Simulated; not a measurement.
# SnPNi2, PBE0: a self-consistent calculation at fixed positions

Program: an electronic-structure code (development build), plane waves with its own PAW datasets. The cell is a known structure type with other elements put in, then strained and with its atoms displaced. It was generated, and needn't be a real material.

## Input

Lengths are in Å, energies in eV and positions fractional. Keys for the starting density, mixing and convergence are left out.

```yaml
crystal:
  lattice:
    - [0.039429, 3.285798, 3.217814]
    - [3.197232, 0.067664, 3.189579]
    - [3.22705, 3.287381, 0.037846]
  atoms:
    - { symbol: Sn, position: [0.482402, 0.504696, 0.524586] }
    - { symbol: P, position: [0.020926, 0.977068, 0.985663] }
    - { symbol: Ni, position: [0.289348, 0.229499, 0.251202] }
    - { symbol: Ni, position: [0.794905, 0.806526, 0.709622] }
kpoints:
  mp_grid: { grid: [3, 3, 3], shift: [0, 0, 0] }
magnetization:
  spin_polarized: false
scf:
  occupations: { method: gaussian, width: 0.2383 }
hamiltonian:
  pseudopotentials: { kind: paw }
  xc: pbe0
basis:
  ecutwfc: 420
```

## Result

The hybrid ran on the mesh above. Its free energy and density were then corrected to a 5×5×5 mesh, by adding the change that a PBE run showed between the two meshes.

- Free energy: -18458.3538 eV per cell, -4614.5884 eV per atom (its zero depends on the PAW datasets)
- Valence electrons: 55
- k-points at the start of the run: 14
- Spin: not polarised

Electrons near each atom are the smooth valence density's integral over a sphere (radii in Å: Sn 1.40, P 1.39, Ni 1.38). The spheres may overlap, only waves up to 11 Å⁻¹ are summed, and the values aren't ionic charges.

| Atom | Electrons |
|---|---|
| Sn 1 | 12.26 |
| P 2 | 4.18 |
| Ni 3 | 17.45 |
| Ni 4 | 17.50 |

Long-wave Fourier components of the smooth valence density, as its integral over the cell times exp(-iG·r), in electrons:

| h k l | d, Å | Re | Im |
|---|---|---|---|
| 1 1 1 | 3.761 | -10.8 | 1.94 |
| 0 0 1 | 3.703 | -10.8 | 1.20 |
| 1 0 0 | 3.701 | -6.48 | -1.52 |
| 0 1 0 | 3.658 | 0.10 | -0.20 |
| 1 0 1 | 3.252 | -17.3 | 3.54 |
| 0 1 1 | 3.192 | -17.7 | -1.38 |
| 1 1 0 | 3.184 | -14.8 | 10.8 |
| 1 1 2 | 2.303 | 30.0 | -4.38 |
| 2 1 1 | 2.299 | 27.0 | -11.4 |
| 1 2 1 | 2.257 | 26.8 | -8.29 |
| 1 -1 0 | 2.254 | 28.8 | -2.74 |
| 0 1 -1 | 2.252 | 27.5 | -4.29 |
| 1 0 -1 | 2.251 | 27.6 | -7.23 |
| 2 1 2 | 1.977 | -4.57 | 0.49 |

This state isn't known to be the ground state.
